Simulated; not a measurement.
# Pt2Br4Al2, a composed functional: a self-consistent calculation at fixed positions

Program: an electronic-structure code (development build), plane waves with its own PAW datasets. The cell is a known structure type with other elements put in, at an estimated volume. It was generated, and needn't be a real material.

## Input

Lengths are in Å, energies in eV and positions fractional. Keys for the starting density, mixing and convergence are left out.

```yaml
crystal:
  lattice:
    - [0.0, 4.049008, 0.0]
    - [7.014323, -2.024504, 0.0]
    - [0.0, 0.0, -7.101538]
  atoms:
    - { symbol: Pt, position: [0.1029, 0.2058, 0.25] }
    - { symbol: Pt, position: [0.8971, 0.7942, 0.75] }
    - { symbol: Br, position: [0.0, 0.0, 0.0] }
    - { symbol: Br, position: [0.0, 0.0, 0.5] }
    - { symbol: Br, position: [0.3038, 0.6076, 0.75] }
    - { symbol: Br, position: [0.6962, 0.3924, 0.25] }
    - { symbol: Al, position: [0.6271, 0.2542, 0.75] }
    - { symbol: Al, position: [0.3729, 0.7458, 0.25] }
kpoints:
  mp_grid: { grid: [5, 3, 3], shift: [0.0, 0.0, 0.5] }
magnetization:
  spin_polarized: false
scf:
  occupations: { method: fermi_dirac }
  lower_state_search: "off"
hamiltonian:
  pseudopotentials: { kind: paw }
  xc: { exchange: r2scan, correlation: pbe }
basis:
  ecutwfc: 500
```

## Result

- Free energy: -37315.2817 eV per cell, -4664.4102 eV per atom (its zero depends on the PAW datasets)
- Energy extrapolated to zero smearing: -37315.2109 eV per cell
- Valence electrons: 70
- k-points at the start of the run: 16
- Spin: not polarised

Electrons near each atom are the smooth valence density's integral over a sphere (radii in Å: Pt 1.40, Br 1.40, Al 1.40). The spheres may overlap, only waves up to 11 Å⁻¹ are summed, and the values aren't ionic charges.

| Atom | Electrons |
|---|---|
| Pt 1 | 17.37 |
| Pt 2 | 17.37 |
| Br 3 | 6.57 |
| Br 4 | 6.57 |
| Br 5 | 6.33 |
| Br 6 | 6.33 |
| Al 7 | 1.51 |
| Al 8 | 1.51 |

Long-wave Fourier components of the smooth valence density, as its integral over the cell times exp(-iG·r), in electrons:

| h k l | d, Å | Re | Im |
|---|---|---|---|
| 0 1 0 | 7.014 | 11.4 | 0.00 |
| 0 1 1 | 4.990 | -31.9 | 0.00 |
| 0 1 -1 | 4.990 | 31.9 | 0.00 |
| 1 0 0 | 3.890 | 25.2 | 0.00 |
| 1 -1 0 | 3.890 | 25.2 | 0.00 |
| 0 0 2 | 3.551 | -26.4 | 0.00 |
| 0 2 0 | 3.507 | -13.5 | 0.00 |
| 1 0 1 | 3.412 | -8.90 | 0.00 |
| 1 0 -1 | 3.412 | 8.90 | 0.00 |
| 1 -1 1 | 3.412 | 8.90 | 0.00 |
| 1 -1 -1 | 3.412 | -8.90 | 0.00 |
| 0 1 2 | 3.168 | 4.79 | 0.00 |
| 0 1 -2 | 3.168 | 4.79 | 0.00 |
| 0 2 1 | 3.145 | -6.08 | 0.00 |

This state isn't known to be the ground state.
